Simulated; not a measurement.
# Cl, HSE06: a self-consistent calculation at fixed positions

Program: an electronic-structure code (development build), plane waves with its own PAW datasets. The system is an isolated atom, molecule or cluster in a periodic box.

## Input

Lengths are in Å, energies in eV and positions fractional. Keys for the starting density, mixing and convergence are left out.

```yaml
crystal:
  lattice:
    - [7.632293, 0.0, 0.0]
    - [0.0, 7.632293, 0.0]
    - [0.0, 0.0, 7.632293]
  atoms:
    - { symbol: Cl, position: [0.5, 0.5, 0.5], spin: 2.0 }
kpoints:
  mp_grid: { grid: [1, 1, 1], shift: [0, 0, 0] }
magnetization:
  spin_polarized: true
scf:
  occupations: { method: gaussian, width: 0.055 }
hamiltonian:
  pseudopotentials: { kind: paw }
  xc: hse06
basis:
  ecutwfc: 420
total_charge: 1
```

## Result

- Free energy: -1068.8578 eV per cell, -1068.8578 eV per atom (its zero depends on the PAW datasets)
- Valence electrons: 6
- Spin: collinear
- Total spin moment of the cell: about 2.0 μB

Electrons near each atom are the smooth valence density's integral over a sphere (radii in Å: Cl 1.28). The spheres may overlap, only waves up to 11 Å⁻¹ are summed, and the values aren't ionic charges. The spin moments are the program's own, from other spheres that don't overlap.

| Atom | Electrons | Spin moment, μB |
|---|---|---|
| Cl 1 | 5.29 | 2.00 |

Long-wave Fourier components of the smooth valence density, as its integral over the cell times exp(-iG·r), in electrons:

| h k l | d, Å | Re | Im |
|---|---|---|---|
| 0 0 1 | 7.632 | -5.44 | 0.00 |
| 0 1 0 | 7.632 | -5.43 | 0.00 |
| 1 0 0 | 7.632 | -5.44 | 0.00 |
| 0 1 1 | 5.397 | 4.99 | 0.00 |
| 0 1 -1 | 5.397 | 4.85 | 0.00 |
| 1 0 1 | 5.397 | 4.99 | 0.00 |
| 1 0 -1 | 5.397 | 4.87 | 0.00 |
| 1 1 0 | 5.397 | 4.85 | 0.00 |
| 1 -1 0 | 5.397 | 4.99 | 0.00 |
| 1 1 1 | 4.407 | -4.52 | 0.00 |
| 1 1 -1 | 4.407 | -4.28 | 0.00 |
| 1 -1 1 | 4.407 | -4.52 | 0.00 |
| 1 -1 -1 | 4.407 | -4.54 | 0.00 |
| 0 0 2 | 3.816 | 4.06 | 0.00 |

This state isn't known to be the ground state.
